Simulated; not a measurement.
# Rh2Li2F4, r2SCAN with spin-orbit coupling: a self-consistent calculation at fixed positions

Program: an electronic-structure code (development build), plane waves with its own PAW datasets. The cell is a known structure type with other elements put in, at an estimated volume. It was generated, and needn't be a real material.

## Input

Lengths are in Å, energies in eV and positions fractional. Keys for the starting density, mixing and convergence are left out.

```yaml
crystal:
  lattice:
    - [1.594039, 0.92032, 5.031959]
    - [-1.594039, 2.76096, 0.0]
    - [4.782117, -0.92032, -5.031959]
  atoms:
    - { symbol: Rh, position: [0.0, 0.0, 0.0], spin: 1, spin_axis: [0.68291, -0.13143, -0.71859] }
    - { symbol: Rh, position: [0.5, 0.0, 0.5], spin: 1, spin_axis: [0.68291, -0.13143, -0.71859] }
    - { symbol: Li, position: [0.0, 0.5, 0.5] }
    - { symbol: Li, position: [0.5, 0.5, 0.0] }
    - { symbol: F, position: [0.0, 0.75, 0.25] }
    - { symbol: F, position: [0.5, 0.75, 0.75] }
    - { symbol: F, position: [0.0, 0.25, 0.75] }
    - { symbol: F, position: [0.5, 0.25, 0.25] }
kpoints:
  mp_grid: { grid: [4, 7, 4], shift: [0.0, 0.0, 0.5] }
magnetization:
  noncollinear: true
  spin_orbit: true
scf:
  occupations: { method: fermi_dirac }
hamiltonian:
  pseudopotentials: { kind: paw_fr }
  xc: r2scan
basis:
  ecutwfc: 500
```

## Result

- Free energy: -16466.4406 eV per cell, -2058.3051 eV per atom (its zero depends on the PAW datasets)
- Energy extrapolated to zero smearing: -16466.4323 eV per cell
- Valence electrons: 68
- k-points at the start of the run: 56
- Spin: spinor wavefunctions
- Total spin moment of the cell: about (2.8, -0.5, -2.9) μB

Electrons near each atom are the smooth valence density's integral over a sphere (radii in Å: Rh 1.40, Li 1.40, F 0.96). The spheres may overlap, only waves up to 11 Å⁻¹ are summed, and the values aren't ionic charges. The spin moments are the program's own, under a smooth weight round each atom that overlaps its neighbours', so an atom can show some of a neighbour's spin and they needn't add up to the total.

| Atom | Electrons | Spin moment (x, y, z), μB |
|---|---|---|
| Rh 1 | 16.09 | 1.05, -0.20, -1.11 |
| Rh 2 | 16.09 | 1.05, -0.20, -1.11 |
| Li 3 | 2.71 | 0.02, 0.00, -0.02 |
| Li 4 | 2.71 | 0.02, 0.00, -0.02 |
| F 5 | 6.76 | 0.16, -0.03, -0.17 |
| F 6 | 6.76 | 0.16, -0.03, -0.17 |
| F 7 | 6.76 | 0.16, -0.03, -0.17 |
| F 8 | 6.76 | 0.16, -0.03, -0.17 |

Long-wave Fourier components of the smooth valence density, as its integral over the cell times exp(-iG·r), in electrons:

| h k l | d, Å | Re | Im |
|---|---|---|---|
| 1 0 -1 | 5.032 | 23.8 | 0.00 |
| 0 1 0 | 2.716 | 16.4 | 0.00 |
| 0 1 -2 | 2.716 | 16.4 | 0.00 |
| 1 0 1 | 2.716 | 16.4 | 0.00 |
| 1 1 -1 | 2.593 | 2.25 | 0.00 |
| 1 -1 1 | 2.593 | 2.25 | 0.00 |
| 0 0 2 | 2.593 | 2.25 | 0.00 |
| 2 0 -2 | 2.516 | 2.01 | 0.00 |
| 1 -1 -1 | 2.228 | 36.8 | 0.00 |
| 1 1 -3 | 2.228 | 36.8 | 0.00 |
| 2 0 0 | 2.228 | 36.8 | 0.00 |
| 2 1 -2 | 2.038 | 11.2 | 0.00 |
| 1 0 -3 | 2.038 | 11.2 | 0.00 |
| 2 -1 0 | 2.038 | 11.2 | 0.00 |

This state isn't known to be the ground state.
